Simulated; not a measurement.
# Ga2CdS4, r2SCAN with spin-orbit coupling: a self-consistent calculation at fixed positions

Program: an electronic-structure code (development build), plane waves with its own PAW datasets. The cell matches entry 1537372 of the Crystallography Open Database, at 0.984 times its volume per atom.

## Input

Lengths are in Å, energies in eV and positions fractional. Keys for the starting density, mixing and convergence are left out.

```yaml
crystal:
  lattice:
    - [0.0, 5.545436, 0.0]
    - [5.545436, 0.0, 0.0]
    - [2.772718, 2.772718, -5.00939]
  atoms:
    - { symbol: Ga, position: [0.5, 0.5, 0.0] }
    - { symbol: Ga, position: [0.75, 0.25, 0.5] }
    - { symbol: Cd, position: [0.0, 0.0, 0.0] }
    - { symbol: S, position: [0.4, 0.41, 0.72] }
    - { symbol: S, position: [0.59, 0.12, 0.28] }
    - { symbol: S, position: [0.88, 0.87, 0.72] }
    - { symbol: S, position: [0.13, 0.6, 0.28] }
kpoints:
  mp_grid: { grid: [4, 4, 4], shift: [0.0, 0.0, 0.0] }
magnetization:
  noncollinear: true
  spin_orbit: true
scf:
  occupations: { method: fermi_dirac }
hamiltonian:
  pseudopotentials: { kind: paw_fr }
  xc: r2scan
basis:
  ecutwfc: 500
```

## Result

- Free energy: -19463.6100 eV per cell, -2780.5157 eV per atom (its zero depends on the PAW datasets)
- Energy extrapolated to zero smearing: -19463.6100 eV per cell
- Valence electrons: 70
- k-points at the start of the run: 14
- Spin: spinor wavefunctions, with every site's spin moment under 0.01 μB

Electrons near each atom are the smooth valence density's integral over a sphere (radii in Å: Ga 1.40, Cd 1.40, S 1.32). The spheres may overlap, only waves up to 11 Å⁻¹ are summed, and the values aren't ionic charges.

| Atom | Electrons |
|---|---|
| Ga 1 | 12.24 |
| Ga 2 | 12.34 |
| Cd 3 | 18.79 |
| S 4 | 5.40 |
| S 5 | 5.40 |
| S 6 | 5.40 |
| S 7 | 5.40 |

Long-wave Fourier components of the smooth valence density, as its integral over the cell times exp(-iG·r), in electrons:

| h k l | d, Å | Re | Im |
|---|---|---|---|
| 0 0 1 | 5.009 | 13.6 | 0.00 |
| 0 1 0 | 4.852 | 4.82 | -10.5 |
| 0 1 1 | 4.852 | 4.82 | 10.5 |
| 1 0 0 | 4.852 | 4.82 | 10.5 |
| 1 0 1 | 4.852 | 4.82 | -10.5 |
| 1 1 1 | 3.921 | 15.5 | 0.00 |
| 1 -1 0 | 3.921 | 15.5 | 0.00 |
| 1 1 0 | 3.088 | 32.0 | 10.9 |
| 1 1 2 | 3.088 | 32.0 | -10.9 |
| 1 -1 1 | 3.088 | 32.0 | 10.9 |
| 1 -1 -1 | 3.088 | 32.0 | -10.9 |
| 0 1 2 | 2.861 | 5.07 | -8.80 |
| 0 1 -1 | 2.861 | 5.07 | 8.80 |
| 1 0 2 | 2.861 | 5.07 | 8.80 |

This state isn't known to be the ground state.
